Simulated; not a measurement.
# LaB5, a composed functional: a self-consistent calculation at fixed positions

Program: an electronic-structure code (development build), plane waves with its own PAW datasets. The cell is a crystal's, with a point defect. It was generated, and needn't be a real material.

## Input

Lengths are in Å, energies in eV and positions fractional. Keys for the starting density, mixing and convergence are left out.

```yaml
crystal:
  lattice:
    - [4.045884, -0.043151, 0.003463]
    - [-0.043151, 4.047352, -0.037123]
    - [0.003463, -0.037123, 4.252006]
  atoms:
    - { symbol: La, position: [0.004594, 0.045992, 0.936958] }
    - { symbol: B, position: [0.179938, 0.493812, 0.441626] }
    - { symbol: B, position: [0.500945, 0.236943, 0.478431] }
    - { symbol: B, position: [0.778533, 0.511513, 0.534291] }
    - { symbol: B, position: [0.487828, 0.49114, 0.234908] }
    - { symbol: B, position: [0.499821, 0.515996, 0.814654] }
kpoints:
  mp_grid: { grid: [5, 5, 4], shift: [0.0, 0.0, 0.0] }
magnetization:
  spin_polarized: false
scf:
  occupations: { method: tetrahedron }
  lower_state_search: "off"
hamiltonian:
  pseudopotentials: { kind: paw }
  xc: { exchange: r2scan, correlation: pbesol }
basis:
  ecutwfc: 500
```

## Result

- Free energy: -7060.6148 eV per cell, -1176.7691 eV per atom (its zero depends on the PAW datasets)
- Valence electrons: 26
- k-points at the start of the run: 51
- Spin: not polarised

Electrons near each atom are the smooth valence density's integral over a sphere (radii in Å: La 1.40, B 1.15). The spheres may overlap, only waves up to 11 Å⁻¹ are summed, and the values aren't ionic charges.

| Atom | Electrons |
|---|---|
| La 1 | 8.22 |
| B 2 | 3.51 |
| B 3 | 3.71 |
| B 4 | 3.70 |
| B 5 | 3.82 |
| B 6 | 3.22 |

Long-wave Fourier components of the smooth valence density, as its integral over the cell times exp(-iG·r), in electrons:

| h k l | d, Å | Re | Im |
|---|---|---|---|
| 0 0 1 | 4.252 | 0.78 | 1.72 |
| 0 1 0 | 4.046 | -2.09 | -3.58 |
| 1 0 0 | 4.045 | 1.18 | -0.14 |
| 0 1 -1 | 2.958 | 5.33 | -1.41 |
| 1 0 1 | 2.933 | 2.45 | 1.35 |
| 1 0 -1 | 2.929 | 4.24 | -1.98 |
| 0 1 1 | 2.905 | 5.14 | 2.10 |
| 1 -1 0 | 2.892 | 5.50 | -0.38 |
| 1 1 0 | 2.831 | 4.94 | 0.13 |
| 1 -1 1 | 2.406 | 3.37 | 2.64 |
| 1 -1 -1 | 2.376 | 3.10 | 0.66 |
| 1 1 -1 | 2.369 | 2.04 | -2.17 |
| 1 1 1 | 2.344 | 4.37 | -0.65 |
| 0 0 2 | 2.126 | 1.72 | 1.94 |

This state isn't known to be the ground state.
